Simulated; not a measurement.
# LiS, B3LYP5: a self-consistent calculation at fixed positions

Program: an electronic-structure code (development build), plane waves with its own PAW datasets. The cell is a known structure type with other elements put in, at an estimated volume. It was generated, and needn't be a real material.

## Input

Lengths are in Å, energies in eV and positions fractional. Keys for the starting density, mixing and convergence are left out.

```yaml
crystal:
  lattice:
    - [0.0, 2.42095, 2.42095]
    - [2.42095, 0.0, 2.42095]
    - [2.42095, 2.42095, 0.0]
  atoms:
    - { symbol: Li, position: [0.0, 0.0, 0.0] }
    - { symbol: S, position: [0.5, 0.5, 0.5] }
kpoints:
  mp_grid: { grid: [4, 4, 4], shift: [0, 0, 0] }
magnetization:
  spin_polarized: false
scf:
  occupations: { method: fermi_dirac, width: 0.0278 }
hamiltonian:
  pseudopotentials: { kind: paw }
  xc: b3lyp5
basis:
  ecutwfc: 420
```

## Result

The hybrid ran on the mesh above. Its free energy and density were then corrected to a 6×6×6 mesh, by adding the change that a BLYP run showed between the two meshes.

- Free energy: -1111.1292 eV per cell, -555.5646 eV per atom (its zero depends on the PAW datasets)
- Valence electrons: 9
- k-points at the start of the run: 8
- Spin: not polarised

Electrons near each atom are the smooth valence density's integral over a sphere (radii in Å: Li 1.40, S 1.32). The spheres may overlap, only waves up to 11 Å⁻¹ are summed, and the values aren't ionic charges.

| Atom | Electrons |
|---|---|
| Li 1 | 3.18 |
| S 2 | 5.18 |

Long-wave Fourier components of the smooth valence density, as its integral over the cell times exp(-iG·r), in electrons:

| h k l | d, Å | Re | Im |
|---|---|---|---|
| 0 0 1 | 2.796 | -0.49 | 0.00 |
| 0 1 0 | 2.796 | -0.49 | 0.00 |
| 1 0 0 | 2.796 | -0.49 | 0.00 |
| 1 1 1 | 2.796 | -0.49 | 0.00 |
| 0 1 1 | 2.421 | 3.26 | 0.00 |
| 1 0 1 | 2.421 | 3.26 | 0.00 |
| 1 1 0 | 2.421 | 3.26 | 0.00 |
| 0 1 -1 | 1.712 | 1.64 | 0.00 |
| 1 0 -1 | 1.712 | 1.64 | 0.00 |
| 1 1 2 | 1.712 | 1.64 | 0.00 |
| 1 2 1 | 1.712 | 1.64 | 0.00 |
| 1 -1 0 | 1.712 | 1.64 | 0.00 |
| 2 1 1 | 1.712 | 1.64 | 0.00 |
| 0 1 2 | 1.460 | 1.25 | 0.00 |

This state isn't known to be the ground state.
